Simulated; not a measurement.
# LiAuF6, PBE: a self-consistent calculation at fixed positions

Program: an electronic-structure code (development build), plane waves with its own PAW datasets. The cell is a known structure type with other elements put in, at an estimated volume. It was generated, and needn't be a real material.

## Input

Lengths are in Å, energies in eV and positions fractional. Keys for the starting density, mixing and convergence are left out.

```yaml
crystal:
  lattice:
    - [2.556535, 4.428047, 0.0]
    - [-2.556535, 4.428047, 0.0]
    - [-2.556535, 1.476012, 4.588294]
  atoms:
    - { symbol: Li, position: [0.5, 0.0, 0.5] }
    - { symbol: Au, position: [0.0, 0.0, 0.0] }
    - { symbol: F, position: [0.238, 0.1248, 0.7609] }
    - { symbol: F, position: [0.6372, 0.4771, 0.7609] }
    - { symbol: F, position: [0.8857, 0.8763, 0.7609] }
    - { symbol: F, position: [0.762, 0.8752, 0.2391] }
    - { symbol: F, position: [0.3628, 0.5229, 0.2391] }
    - { symbol: F, position: [0.1143, 0.1237, 0.2391] }
kpoints:
  mp_grid: { grid: [4, 5, 4], shift: [0.5, 0.0, 0.0] }
magnetization:
  spin_polarized: false
scf:
  occupations: { method: fermi_dirac }
  lower_state_search: "off"
hamiltonian:
  pseudopotentials: { kind: paw }
  xc: pbe
basis:
  ecutwfc: 420
```

## Result

- Free energy: -18199.3373 eV per cell, -2274.9172 eV per atom (its zero depends on the PAW datasets)
- Energy extrapolated to zero smearing: -18199.3372 eV per cell
- Valence electrons: 64
- k-points at the start of the run: 40
- Spin: not polarised

Electrons near each atom are the smooth valence density's integral over a sphere (radii in Å: Li 1.40, Au 1.40, F 0.96). The spheres may overlap, only waves up to 11 Å⁻¹ are summed, and the values aren't ionic charges.

| Atom | Electrons |
|---|---|
| Li 1 | 3.13 |
| Au 2 | 18.86 |
| F 3 | 6.69 |
| F 4 | 6.69 |
| F 5 | 6.69 |
| F 6 | 6.69 |
| F 7 | 6.69 |
| F 8 | 6.69 |

Long-wave Fourier components of the smooth valence density, as its integral over the cell times exp(-iG·r), in electrons:

| h k l | d, Å | Re | Im |
|---|---|---|---|
| 0 0 1 | 4.588 | 15.1 | 0.00 |
| 1 1 0 | 4.215 | 14.2 | 0.00 |
| 0 1 1 | 4.215 | 14.2 | 0.00 |
| 1 0 0 | 4.215 | 14.2 | 0.00 |
| 0 1 0 | 3.724 | 20.2 | 0.00 |
| 1 0 -1 | 3.724 | 20.2 | 0.00 |
| 1 1 1 | 3.724 | 20.2 | 0.00 |
| 0 1 2 | 2.717 | 7.84 | 0.00 |
| 1 0 1 | 2.717 | 7.84 | 0.00 |
| 1 1 -1 | 2.717 | 7.84 | 0.00 |
| 1 2 1 | 2.557 | -2.28 | 0.00 |
| 2 1 0 | 2.557 | -2.28 | 0.00 |
| 1 -1 -1 | 2.557 | -2.28 | 0.00 |
| 0 1 -1 | 2.338 | 6.06 | 0.00 |

This state isn't known to be the ground state.
